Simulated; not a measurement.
# LaSi3Ir, PBE: a self-consistent calculation at fixed positions

Program: an electronic-structure code (development build), plane waves with its own PAW datasets. The cell is strained, with displaced atoms. It was generated, and needn't be a real material.

## Input

Lengths are in Å, energies in eV and positions fractional. Keys for the starting density, mixing and convergence are left out.

```yaml
crystal:
  lattice:
    - [-0.004394, 4.252288, 0.021793]
    - [4.160549, -0.004394, -0.003737]
    - [2.082372, 2.09891, -4.825383]
  atoms:
    - { symbol: La, position: [0.012593, 0.024416, 0.036694] }
    - { symbol: Si, position: [0.788169, 0.254114, 0.49593] }
    - { symbol: Si, position: [0.242496, 0.750488, 0.510015] }
    - { symbol: Ir, position: [0.592655, 0.656111, 0.71608] }
    - { symbol: Si, position: [0.43506, 0.323359, 0.201739] }
kpoints:
  mp_grid: { grid: [5, 5, 4], shift: [0.5, 0.5, 0.5] }
magnetization:
  spin_polarized: false
scf:
  occupations: { method: fermi_dirac }
  lower_state_search: "off"
hamiltonian:
  pseudopotentials: { kind: paw }
  xc: pbe
basis:
  ecutwfc: 420
```

## Result

- Free energy: -20095.5983 eV per cell, -4019.1197 eV per atom (its zero depends on the PAW datasets)
- Energy extrapolated to zero smearing: -20095.5743 eV per cell
- Valence electrons: 40
- k-points at the start of the run: 50
- Spin: not polarised

Electrons near each atom are the smooth valence density's integral over a sphere (radii in Å: La 1.40, Si 1.40, Ir 1.40). The spheres may overlap, only waves up to 11 Å⁻¹ are summed, and the values aren't ionic charges.

| Atom | Electrons |
|---|---|
| La 1 | 8.41 |
| Si 2 | 3.76 |
| Si 3 | 3.99 |
| Ir 4 | 16.52 |
| Si 5 | 3.79 |

Long-wave Fourier components of the smooth valence density, as its integral over the cell times exp(-iG·r), in electrons:

| h k l | d, Å | Re | Im |
|---|---|---|---|
| 0 0 1 | 4.834 | -0.05 | 9.46 |
| 1 0 0 | 3.907 | -5.71 | 5.49 |
| 1 0 1 | 3.878 | -0.45 | -11.8 |
| 0 1 1 | 3.824 | -5.15 | -10.7 |
| 0 1 0 | 3.819 | -1.95 | 7.56 |
| 1 -1 0 | 2.977 | 11.7 | 3.65 |
| 1 1 1 | 2.971 | 12.1 | 1.00 |
| 1 0 -1 | 2.581 | 8.79 | 5.75 |
| 1 0 2 | 2.556 | 11.0 | -2.19 |
| 0 1 2 | 2.550 | 9.40 | -5.33 |
| 0 1 -1 | 2.546 | 11.1 | 2.83 |
| 1 -1 -1 | 2.545 | 5.91 | -7.02 |
| 1 1 0 | 2.538 | 3.98 | -8.43 |
| 1 -1 1 | 2.525 | -1.10 | 5.59 |

This state isn't known to be the ground state.
